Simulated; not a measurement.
# Ga2P2O8, r2SCAN: a self-consistent calculation at fixed positions

Program: an electronic-structure code (development build), plane waves with its own PAW datasets. The cell matches entry 2310639 of the Crystallography Open Database, at 1.027 times its volume per atom.

## Input

Lengths are in Å, energies in eV and positions fractional. Keys for the starting density, mixing and convergence are left out.

```yaml
crystal:
  lattice:
    - [3.51451225, 3.51451225, 0.0]
    - [3.51451225, -3.51451225, 0.0]
    - [0.0, 0.0, -6.92712534]
  atoms:
    - { symbol: Ga, position: [0.183, 0.817, 0.75] }
    - { symbol: Ga, position: [0.817, 0.183, 0.25] }
    - { symbol: P, position: [0.327, 0.327, 0.0] }
    - { symbol: P, position: [0.673, 0.673, 0.5] }
    - { symbol: O, position: [0.635, 0.277, 0.035] }
    - { symbol: O, position: [0.365, 0.723, 0.535] }
    - { symbol: O, position: [0.277, 0.635, 0.965] }
    - { symbol: O, position: [0.723, 0.365, 0.465] }
    - { symbol: O, position: [0.233, 0.163, 0.818] }
    - { symbol: O, position: [0.767, 0.837, 0.318] }
    - { symbol: O, position: [0.163, 0.233, 0.182] }
    - { symbol: O, position: [0.837, 0.767, 0.682] }
kpoints:
  mp_grid: { grid: [4, 4, 3], shift: [0.5, 0.5, 0.0] }
magnetization:
  spin_polarized: false
scf:
  occupations: { method: gaussian, width: 0.0618 }
  lower_state_search: "off"
hamiltonian:
  pseudopotentials: { kind: paw }
  xc: r2scan
basis:
  ecutwfc: 500
```

## Result

- Free energy: -13654.0093 eV per cell, -1137.8341 eV per atom (its zero depends on the PAW datasets)
- Energy extrapolated to zero smearing: -13654.0093 eV per cell
- Valence electrons: 84
- k-points at the start of the run: 12
- Spin: not polarised

Electrons near each atom are the smooth valence density's integral over a sphere (radii in Å: Ga 1.40, P 1.39, O 0.95). The spheres may overlap, only waves up to 11 Å⁻¹ are summed, and the values aren't ionic charges.

| Atom | Electrons |
|---|---|
| Ga 1 | 13.56 |
| Ga 2 | 13.56 |
| P 3 | 9.03 |
| P 4 | 9.03 |
| O 5 | 5.94 |
| O 6 | 5.94 |
| O 7 | 5.94 |
| O 8 | 5.94 |
| O 9 | 5.95 |
| O 10 | 5.95 |
| O 11 | 5.95 |
| O 12 | 5.95 |

Long-wave Fourier components of the smooth valence density, as its integral over the cell times exp(-iG·r), in electrons:

| h k l | d, Å | Re | Im |
|---|---|---|---|
| 0 1 0 | 4.970 | 3.78 | 0.00 |
| 1 0 0 | 4.970 | 3.78 | 0.00 |
| 0 1 1 | 4.038 | -23.6 | -14.6 |
| 0 1 -1 | 4.038 | 23.6 | -14.6 |
| 1 0 1 | 4.038 | 23.6 | -14.6 |
| 1 0 -1 | 4.038 | -23.6 | -14.6 |
| 1 1 0 | 3.514 | 17.9 | 0.00 |
| 1 -1 0 | 3.514 | -3.51 | 0.00 |
| 0 0 2 | 3.464 | -10.4 | 0.00 |
| 1 1 1 | 3.134 | 0.00 | 7.32 |
| 1 1 -1 | 3.134 | 0.00 | 7.32 |
| 1 -1 1 | 3.134 | 17.6 | 0.00 |
| 1 -1 -1 | 3.134 | -17.6 | 0.00 |
| 0 1 2 | 2.842 | -18.5 | 0.90 |

This state isn't known to be the ground state.
